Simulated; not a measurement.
# K2NaF6Mo, r2SCAN +U: a self-consistent calculation at fixed positions

Program: an electronic-structure code (development build), plane waves with its own PAW datasets. The cell is strained, with displaced atoms. It was generated, and needn't be a real material.

## Input

Lengths are in Å, energies in eV and positions fractional. Keys for the starting density, mixing and convergence are left out.

```yaml
crystal:
  lattice:
    - [-0.091175, 4.155096, 4.098003]
    - [4.098901, -0.024019, 4.030847]
    - [4.127405, 4.116443, -0.052523]
  atoms:
    - { symbol: K, position: [0.295756, 0.271166, 0.218399] }
    - { symbol: K, position: [0.753414, 0.690276, 0.823029] }
    - { symbol: Na, position: [0.468842, 0.442489, 0.520643] }
    - { symbol: F, position: [0.730174, 0.208301, 0.273068] }
    - { symbol: F, position: [0.220864, 0.73238, 0.232577] }
    - { symbol: F, position: [0.285877, 0.746371, 0.691082] }
    - { symbol: F, position: [0.72135, 0.297294, 0.716969] }
    - { symbol: F, position: [0.193963, 0.234926, 0.756259] }
    - { symbol: F, position: [0.797523, 0.74885, 0.227211] }
    - { symbol: Mo, position: [0.023333, 0.983753, 0.967924], spin: -3.0 }
kpoints:
  mp_grid: { grid: [4, 4, 4], shift: [0.0, 0.5, 0.5] }
magnetization:
  spin_polarized: true
scf:
  occupations: { method: fermi_dirac }
  lower_state_search: "off"
hamiltonian:
  pseudopotentials: { kind: paw }
  xc: r2scan
  hubbard:
    projectors: all-electron-ortho-atomic
    sites: [{ species: Mo, l: d, u_eff: 1.11 }]
    double_counting: amf
basis:
  ecutwfc: 500
```

## Result

- Free energy: -14408.8047 eV per cell, -1440.8805 eV per atom (its zero depends on the PAW datasets)
- Valence electrons: 83
- Spin: collinear
- Total spin moment of the cell: about -3.0 μB

Electrons near each atom are the smooth valence density's integral over a sphere (radii in Å: K 1.40, Na 1.40, F 0.96, Mo 1.40). The spheres may overlap, only waves up to 11 Å⁻¹ are summed, and the values aren't ionic charges. The spin moments are the program's own, from other spheres that don't overlap.

| Atom | Electrons | Spin moment, μB |
|---|---|---|
| K 1 | 7.86 | 0.00 |
| K 2 | 7.84 | 0.00 |
| Na 3 | 9.18 | 0.00 |
| F 4 | 6.75 | -0.01 |
| F 5 | 6.80 | -0.06 |
| F 6 | 6.74 | -0.04 |
| F 7 | 6.75 | -0.02 |
| F 8 | 6.95 | -0.12 |
| F 9 | 6.81 | -0.08 |
| Mo 10 | 13.49 | -1.18 |

Eigenvalues of the Hubbard occupation matrices (spin up; spin down):

- Mo 10 4d: 0.10 0.15 0.15 0.21 0.26; 0.21 0.27 0.97 0.98 0.99

Long-wave Fourier components of the smooth valence density, as the integral over the cell of the density times exp(-iG·r), in electrons:

| h k l | d, Å | Re | Im |
|---|---|---|---|
| 1 0 0 | 4.847 | 2.98 | -2.38 |
| 0 0 1 | 4.788 | 4.27 | 2.10 |
| 0 1 0 | 4.742 | -0.70 | -1.56 |
| 1 1 1 | 4.707 | 10.0 | -0.47 |
| 0 1 1 | 4.157 | 16.7 | 3.72 |
| 1 0 1 | 4.147 | 18.1 | 2.07 |
| 1 1 0 | 4.089 | 16.9 | 5.19 |
| 1 0 -1 | 2.958 | 13.4 | 1.45 |
| 1 -1 0 | 2.958 | 12.8 | -6.78 |
| 2 1 1 | 2.917 | 13.8 | -3.32 |
| 1 1 2 | 2.914 | 12.8 | -3.84 |
| 0 1 -1 | 2.907 | 10.3 | 7.39 |
| 1 2 1 | 2.874 | 10.8 | 2.23 |
| 1 -1 -1 | 2.534 | 6.36 | -4.24 |

This state isn't known to be the ground state.
